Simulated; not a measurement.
# CoTi, a composed functional: a self-consistent calculation at fixed positions

Program: an electronic-structure code (development build), plane waves with its own PAW datasets. The cell is a known structure type with other elements put in, then strained and with its atoms displaced. It was generated, and needn't be a real material.

## Input

Lengths are in Å, energies in eV and positions fractional. Keys for the starting density, mixing and convergence are left out.

```yaml
crystal:
  lattice:
    - [3.015971, -0.032908, -0.028695]
    - [-0.032908, 3.063943, -0.013914]
    - [-0.028695, -0.013914, 3.109115]
  atoms:
    - { symbol: Co, position: [0.025905, 0.037397, 0.947679] }
    - { symbol: Ti, position: [0.487156, 0.454552, 0.484937] }
kpoints:
  mp_grid: { grid: [4, 4, 4], shift: [0, 0, 0] }
magnetization:
  spin_polarized: false
scf:
  occupations: { method: fermi_dirac, width: 0.0699 }
hamiltonian:
  pseudopotentials: { kind: paw }
  xc: { preset: r2scan0, exx: 0.266 }
basis:
  ecutwfc: 500
```

## Result

The hybrid ran on the mesh above. Its free energy and density were then corrected to a 6×6×6 mesh, by adding the change that an r2SCAN run showed between the two meshes.

- Free energy: -7630.6547 eV per cell, -3815.3273 eV per atom (its zero depends on the PAW datasets)
- Valence electrons: 29
- k-points at the start of the run: 36
- Spin: not polarised

Electrons near each atom are the smooth valence density's integral over a sphere (radii in Å: Co 1.39, Ti 1.40). The spheres may overlap, only waves up to 11 Å⁻¹ are summed, and the values aren't ionic charges.

| Atom | Electrons |
|---|---|
| Co 1 | 16.88 |
| Ti 2 | 10.85 |

Long-wave Fourier components of the smooth valence density, as its integral over the cell times exp(-iG·r), in electrons:

| h k l | d, Å | Re | Im |
|---|---|---|---|
| 0 0 1 | 3.109 | 4.84 | 3.49 |
| 0 1 0 | 3.063 | 5.42 | -5.09 |
| 1 0 0 | 3.015 | 5.44 | -2.68 |
| 0 1 -1 | 2.192 | 13.8 | -4.48 |
| 1 0 -1 | 2.185 | 14.3 | -4.94 |
| 1 -1 0 | 2.173 | 15.3 | -0.32 |
| 0 1 1 | 2.172 | 14.9 | 2.89 |
| 1 0 1 | 2.144 | 15.0 | 2.56 |
| 1 1 0 | 2.126 | 14.0 | -2.10 |
| 1 -1 -1 | 1.787 | 4.38 | -0.97 |
| 1 -1 1 | 1.775 | 3.82 | 3.75 |
| 1 1 -1 | 1.771 | 2.46 | -6.70 |
| 1 1 1 | 1.739 | 4.78 | -2.31 |
| 0 0 2 | 1.554 | 8.92 | 5.08 |

A later search on this cell and these settings reached a state 23 meV per atom lower, so the state above isn't the ground state.
